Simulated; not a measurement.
# BP, r2SCAN: a self-consistent calculation at fixed positions

Program: an electronic-structure code (development build), plane waves with its own PAW datasets. The cell is a known structure type with other elements put in, then strained and with its atoms displaced. It was generated, and needn't be a real material.

## Input

Lengths are in Å, energies in eV and positions fractional. Keys for the starting density, mixing and convergence are left out.

```yaml
crystal:
  lattice:
    - [-0.068027, 2.175948, 2.366691]
    - [2.164295, 0.019113, 2.279551]
    - [2.232151, 2.156664, -0.048743]
  atoms:
    - { symbol: B, position: [0.030339, 0.945935, 0.971907] }
    - { symbol: P, position: [0.261678, 0.279851, 0.178189] }
kpoints:
  mp_grid: { grid: [7, 7, 7], shift: [0.5, 0.5, 0.5] }
magnetization:
  spin_polarized: false
scf:
  occupations: { method: fermi_dirac, width: 0.0891 }
  lower_state_search: "off"
hamiltonian:
  pseudopotentials: { kind: paw }
  xc: r2scan
basis:
  ecutwfc: 500
```

## Result

- Free energy: -915.7557 eV per cell, -457.8778 eV per atom (its zero depends on the PAW datasets)
- Energy extrapolated to zero smearing: -915.7546 eV per cell
- Valence electrons: 8
- k-points at the start of the run: 172
- Spin: not polarised

Electrons near each atom are the smooth valence density's integral over a sphere (radii in Å: B 1.15, P 1.39). The spheres may overlap, only waves up to 11 Å⁻¹ are summed, and the values aren't ionic charges.

| Atom | Electrons |
|---|---|
| B 1 | 3.47 |
| P 2 | 5.37 |

Long-wave Fourier components of the smooth valence density, as its integral over the cell times exp(-iG·r), in electrons:

| h k l | d, Å | Re | Im |
|---|---|---|---|
| 1 0 0 | 2.651 | 1.11 | -1.56 |
| 0 0 1 | 2.622 | 1.74 | -0.94 |
| 1 1 1 | 2.553 | 0.86 | 1.52 |
| 0 1 0 | 2.524 | 0.85 | -0.74 |
| 1 1 0 | 2.344 | 0.05 | 0.38 |
| 0 1 1 | 2.229 | -0.01 | 0.22 |
| 1 0 1 | 2.156 | 0.15 | -0.27 |
| 1 0 -1 | 1.665 | 0.17 | -0.06 |
| 2 1 1 | 1.601 | 0.05 | 0.00 |
| 0 1 -1 | 1.574 | -0.07 | 0.15 |
| 1 2 1 | 1.570 | -0.18 | 0.05 |
| 1 1 2 | 1.550 | 0.01 | -0.02 |
| 1 -1 0 | 1.550 | -0.18 | -0.08 |
| 2 1 0 | 1.426 | -0.09 | -0.20 |

This state isn't known to be the ground state.
